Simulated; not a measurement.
# NClSr2, r2SCAN: a self-consistent calculation at fixed positions

Program: an electronic-structure code (development build), plane waves with its own PAW datasets. The cell is strained, with displaced atoms. It was generated, and needn't be a real material.

## Input

Lengths are in Å, energies in eV and positions fractional. Keys for the starting density, mixing and convergence are left out.

```yaml
crystal:
  lattice:
    - [1.979573, 3.409605, 0.000742]
    - [-1.954037, 3.394862, -0.012426]
    - [0.015077, -2.280239, 7.060887]
  atoms:
    - { symbol: "N", position: [0.448754, 0.529658, 0.489636] }
    - { symbol: Cl, position: [0.036314, 0.021457, 0.979877] }
    - { symbol: Sr, position: [0.155662, 0.279553, 0.683912] }
    - { symbol: Sr, position: [0.860864, 0.69979, 0.308364] }
kpoints:
  mp_grid: { grid: [5, 5, 3], shift: [0.5, 0.0, 0.0] }
magnetization:
  spin_polarized: false
scf:
  occupations: { method: gaussian, width: 0.0323 }
  lower_state_search: "off"
hamiltonian:
  pseudopotentials: { kind: paw }
  xc: r2scan
basis:
  ecutwfc: 500
```

## Result

- Free energy: -8584.7392 eV per cell, -2146.1848 eV per atom (its zero depends on the PAW datasets)
- Energy extrapolated to zero smearing: -8584.7392 eV per cell
- Valence electrons: 32
- k-points at the start of the run: 38
- Spin: not polarised

Electrons near each atom are the smooth valence density's integral over a sphere (radii in Å: N 1.02, Cl 1.28, Sr 1.40). The spheres may overlap, only waves up to 11 Å⁻¹ are summed, and the values aren't ionic charges.

| Atom | Electrons |
|---|---|
| N 1 | 4.75 |
| Cl 2 | 6.27 |
| Sr 3 | 8.11 |
| Sr 4 | 8.22 |

Long-wave Fourier components of the smooth valence density, as its integral over the cell times exp(-iG·r), in electrons:

| h k l | d, Å | Re | Im |
|---|---|---|---|
| 0 0 1 | 7.057 | -5.19 | 0.30 |
| 0 0 2 | 3.528 | 0.42 | 1.25 |
| 1 0 0 | 3.375 | 6.52 | -2.53 |
| 1 1 -1 | 3.361 | -0.39 | -2.26 |
| 0 1 0 | 3.348 | -2.48 | 0.05 |
| 1 0 -1 | 3.248 | -2.42 | 0.33 |
| 0 1 -1 | 3.239 | -0.65 | -2.32 |
| 1 1 0 | 3.236 | -1.93 | -1.03 |
| 1 0 1 | 2.876 | 11.1 | 0.91 |
| 1 1 -2 | 2.866 | 14.4 | -2.18 |
| 0 1 1 | 2.848 | 15.4 | 0.31 |
| 0 1 -2 | 2.658 | 6.58 | -0.07 |
| 1 0 -2 | 2.654 | 0.55 | -2.06 |
| 1 1 1 | 2.648 | 5.33 | -1.07 |

This state isn't known to be the ground state.
